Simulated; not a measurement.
# FeO3Pb, r2SCAN: a self-consistent calculation at fixed positions

Program: an electronic-structure code (development build), plane waves with its own PAW datasets. The cell is a known structure type with other elements put in, at an estimated volume. It was generated, and needn't be a real material.

## Input

Lengths are in Å, energies in eV and positions fractional. Keys for the starting density, mixing and convergence are left out.

```yaml
crystal:
  lattice:
    - [3.8717529, 0.0, 0.0]
    - [0.0, 3.8717529, 0.0]
    - [0.0, 0.0, 3.8717529]
  atoms:
    - { symbol: Fe, position: [0.0, 0.0, 0.0], spin: 4.0 }
    - { symbol: O, position: [0.5, 0.0, 0.0] }
    - { symbol: O, position: [0.0, 0.5, 0.0] }
    - { symbol: O, position: [0.0, 0.0, 0.5] }
    - { symbol: Pb, position: [0.5, 0.5, 0.5] }
kpoints:
  mp_grid: { grid: [5, 5, 5], shift: [0.5, 0.5, 0.5] }
magnetization:
  spin_polarized: true
scf:
  occupations: { method: gaussian, width: 0.0447 }
hamiltonian:
  pseudopotentials: { kind: paw }
  xc: r2scan
basis:
  ecutwfc: 500
```

## Result

- Free energy: -18111.3768 eV per cell, -3622.2754 eV per atom (its zero depends on the PAW datasets)
- Energy extrapolated to zero smearing: -18111.3759 eV per cell
- Valence electrons: 48
- k-points at the start of the run: 10
- Spin: collinear
- Total spin moment of the cell: about 4.0 μB

Electrons near each atom are the smooth valence density's integral over a sphere (radii in Å: Fe 1.40, O 0.95, Pb 1.40). The spheres may overlap, only waves up to 11 Å⁻¹ are summed, and the values aren't ionic charges. The spin moments are the program's own, from other spheres that don't overlap.

| Atom | Electrons | Spin moment, μB |
|---|---|---|
| Fe 1 | 16.41 | 3.23 |
| O 2 | 5.69 | 0.15 |
| O 3 | 5.69 | 0.15 |
| O 4 | 5.69 | 0.15 |
| Pb 5 | 11.77 | 0.02 |

Long-wave Fourier components of the smooth valence density, as its integral over the cell times exp(-iG·r), in electrons:

| h k l | d, Å | Re | Im |
|---|---|---|---|
| 0 0 1 | 3.872 | 8.40 | 0.00 |
| 0 1 0 | 3.872 | 8.40 | 0.00 |
| 1 0 0 | 3.872 | 8.40 | 0.00 |
| 0 1 1 | 2.738 | 13.1 | 0.00 |
| 0 1 -1 | 2.738 | 13.1 | 0.00 |
| 1 0 1 | 2.738 | 13.1 | 0.00 |
| 1 0 -1 | 2.738 | 13.1 | 0.00 |
| 1 1 0 | 2.738 | 13.1 | 0.00 |
| 1 -1 0 | 2.738 | 13.1 | 0.00 |
| 1 1 1 | 2.235 | -6.47 | 0.00 |
| 1 1 -1 | 2.235 | -6.47 | 0.00 |
| 1 -1 1 | 2.235 | -6.47 | 0.00 |
| 1 -1 -1 | 2.235 | -6.47 | 0.00 |
| 0 0 2 | 1.936 | 20.8 | 0.00 |

This state isn't known to be the ground state.
